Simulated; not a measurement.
# Zn2W2O8, PBE: a self-consistent calculation at fixed positions

Program: an electronic-structure code (development build), plane waves with its own PAW datasets. The cell matches entry 1567216 of the Crystallography Open Database, at 1.000 times its volume per atom.

## Input

Lengths are in Å, energies in eV and positions fractional. Keys for the starting density, mixing and convergence are left out.

```yaml
crystal:
  lattice:
    - [4.69482, 0.0, 0.0]
    - [0.0, 5.72249, 0.0]
    - [-0.05441, 0.0, 4.92855]
  atoms:
    - { symbol: Zn, position: [0.5, 0.68733, 0.25] }
    - { symbol: Zn, position: [0.5, 0.31267, 0.75] }
    - { symbol: W, position: [0.0, 0.18063, 0.25] }
    - { symbol: W, position: [0.0, 0.81937, 0.75] }
    - { symbol: O, position: [0.24389, 0.35643, 0.38851] }
    - { symbol: O, position: [0.75611, 0.35643, 0.11149] }
    - { symbol: O, position: [0.75611, 0.64357, 0.61149] }
    - { symbol: O, position: [0.24389, 0.64357, 0.88851] }
    - { symbol: O, position: [0.1995, 0.89387, 0.47628] }
    - { symbol: O, position: [0.8005, 0.89387, 0.02372] }
    - { symbol: O, position: [0.8005, 0.10613, 0.52372] }
    - { symbol: O, position: [0.1995, 0.10613, 0.97628] }
kpoints:
  mp_grid: { grid: [4, 3, 4], shift: [0.0, 0.0, 0.0] }
magnetization:
  spin_polarized: false
scf:
  occupations: { method: tetrahedron }
  lower_state_search: "off"
hamiltonian:
  pseudopotentials: { kind: paw }
  xc: pbe
basis:
  ecutwfc: 420
```

## Result

- Free energy: -31944.7352 eV per cell, -2662.0613 eV per atom (its zero depends on the PAW datasets)
- Valence electrons: 100
- k-points at the start of the run: 20
- Spin: not polarised

Electrons near each atom are the smooth valence density's integral over a sphere (radii in Å: Zn 1.40, W 1.40, O 0.95). The spheres may overlap, only waves up to 11 Å⁻¹ are summed, and the values aren't ionic charges.

| Atom | Electrons |
|---|---|
| Zn 1 | 11.05 |
| Zn 2 | 11.05 |
| W 3 | 15.55 |
| W 4 | 15.55 |
| O 5 | 5.94 |
| O 6 | 5.94 |
| O 7 | 5.94 |
| O 8 | 5.94 |
| O 9 | 5.98 |
| O 10 | 5.98 |
| O 11 | 5.98 |
| O 12 | 5.98 |

Long-wave Fourier components of the smooth valence density, as its integral over the cell times exp(-iG·r), in electrons:

| h k l | d, Å | Re | Im |
|---|---|---|---|
| 0 1 0 | 5.723 | 5.12 | 0.00 |
| 1 0 0 | 4.694 | 7.95 | 0.00 |
| 0 1 1 | 3.734 | -7.21 | 0.00 |
| 0 1 -1 | 3.734 | 7.21 | 0.00 |
| 1 1 0 | 3.630 | 18.5 | 0.00 |
| 1 -1 0 | 3.630 | 18.5 | 0.00 |
| 1 1 -1 | 2.934 | 28.0 | 0.00 |
| 1 -1 -1 | 2.934 | -28.0 | 0.00 |
| 1 1 1 | 2.911 | -27.4 | 0.00 |
| 1 -1 1 | 2.911 | 27.4 | 0.00 |
| 0 2 0 | 2.861 | -20.4 | 0.00 |
| 0 2 1 | 2.474 | -7.40 | 0.00 |
| 0 2 -1 | 2.474 | 7.40 | 0.00 |
| 0 0 2 | 2.464 | -8.70 | 0.00 |

This state isn't known to be the ground state.
